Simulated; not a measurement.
# B2O6Li2Cd2, a composed functional: a self-consistent calculation at fixed positions

Program: an electronic-structure code (development build), plane waves with its own PAW datasets. The cell is strained, with displaced atoms. It was generated, and needn't be a real material.

## Input

Lengths are in Å, energies in eV and positions fractional. Keys for the starting density, mixing and convergence are left out.

```yaml
crystal:
  lattice:
    - [2.145147, 4.123659, 2.670813]
    - [6.325921, 0.047045, 0.136123]
    - [-0.150083, 0.101365, -5.207033]
  atoms:
    - { symbol: B, position: [0.188632, 0.741778, 0.940547] }
    - { symbol: B, position: [0.805988, 0.269883, 0.064744] }
    - { symbol: O, position: [0.34646, 0.827048, 0.828055] }
    - { symbol: O, position: [0.66557, 0.176295, 0.158352] }
    - { symbol: O, position: [0.258074, 0.725606, 0.202844] }
    - { symbol: O, position: [0.758182, 0.292424, 0.803514] }
    - { symbol: Li, position: [0.412669, 0.341397, 0.356023] }
    - { symbol: Li, position: [0.551811, 0.665517, 0.616687] }
    - { symbol: Cd, position: [0.194769, 0.230915, 0.747083] }
    - { symbol: Cd, position: [0.827627, 0.771808, 0.236579] }
    - { symbol: O, position: [0.035927, 0.331795, 0.265175] }
    - { symbol: O, position: [0.99531, 0.674259, 0.753074] }
kpoints:
  mp_grid: { grid: [4, 3, 4], shift: [0.5, 0.5, 0.5] }
magnetization:
  spin_polarized: false
scf:
  occupations: { method: fermi_dirac }
  lower_state_search: "off"
hamiltonian:
  pseudopotentials: { kind: paw }
  xc: { exchange: rpbe, correlation: lyp }
basis:
  ecutwfc: 420
```

## Result

- Free energy: -20670.6830 eV per cell, -1722.5569 eV per atom (its zero depends on the PAW datasets)
- Energy extrapolated to zero smearing: -20670.6830 eV per cell
- Valence electrons: 88
- k-points at the start of the run: 24
- Spin: not polarised

Electrons near each atom are the smooth valence density's integral over a sphere (radii in Å: B 1.15, O 0.95, Li 1.40, Cd 1.40). The spheres may overlap, only waves up to 11 Å⁻¹ are summed, and the values aren't ionic charges.

| Atom | Electrons |
|---|---|
| B 1 | 6.37 |
| B 2 | 5.96 |
| O 3 | 5.78 |
| O 4 | 5.87 |
| O 5 | 6.04 |
| O 6 | 5.98 |
| Li 7 | 3.40 |
| Li 8 | 3.53 |
| Cd 9 | 18.62 |
| Cd 10 | 18.59 |
| O 11 | 5.89 |
| O 12 | 5.98 |

Long-wave Fourier components of the smooth valence density, as its integral over the cell times exp(-iG·r), in electrons:

| h k l | d, Å | Re | Im |
|---|---|---|---|
| 0 1 0 | 5.640 | -1.05 | 0.23 |
| 0 0 1 | 4.440 | 9.84 | -0.02 |
| 1 1 0 | 4.437 | -14.2 | 1.49 |
| 1 0 -1 | 4.383 | -24.3 | 4.15 |
| 1 0 0 | 4.159 | 15.0 | -2.16 |
| 1 1 -1 | 4.057 | -12.4 | 2.05 |
| 0 1 1 | 3.880 | 22.6 | 1.14 |
| 0 1 -1 | 3.196 | -14.6 | 1.43 |
| 1 -1 -1 | 3.068 | -11.6 | -0.84 |
| 1 2 0 | 3.062 | -13.7 | 2.37 |
| 0 2 0 | 2.820 | -46.7 | 1.81 |
| 1 -1 0 | 2.798 | 5.14 | -0.81 |
| 1 2 -1 | 2.749 | 7.08 | -1.28 |
| 2 1 -1 | 2.679 | 26.6 | -4.18 |

This state isn't known to be the ground state.
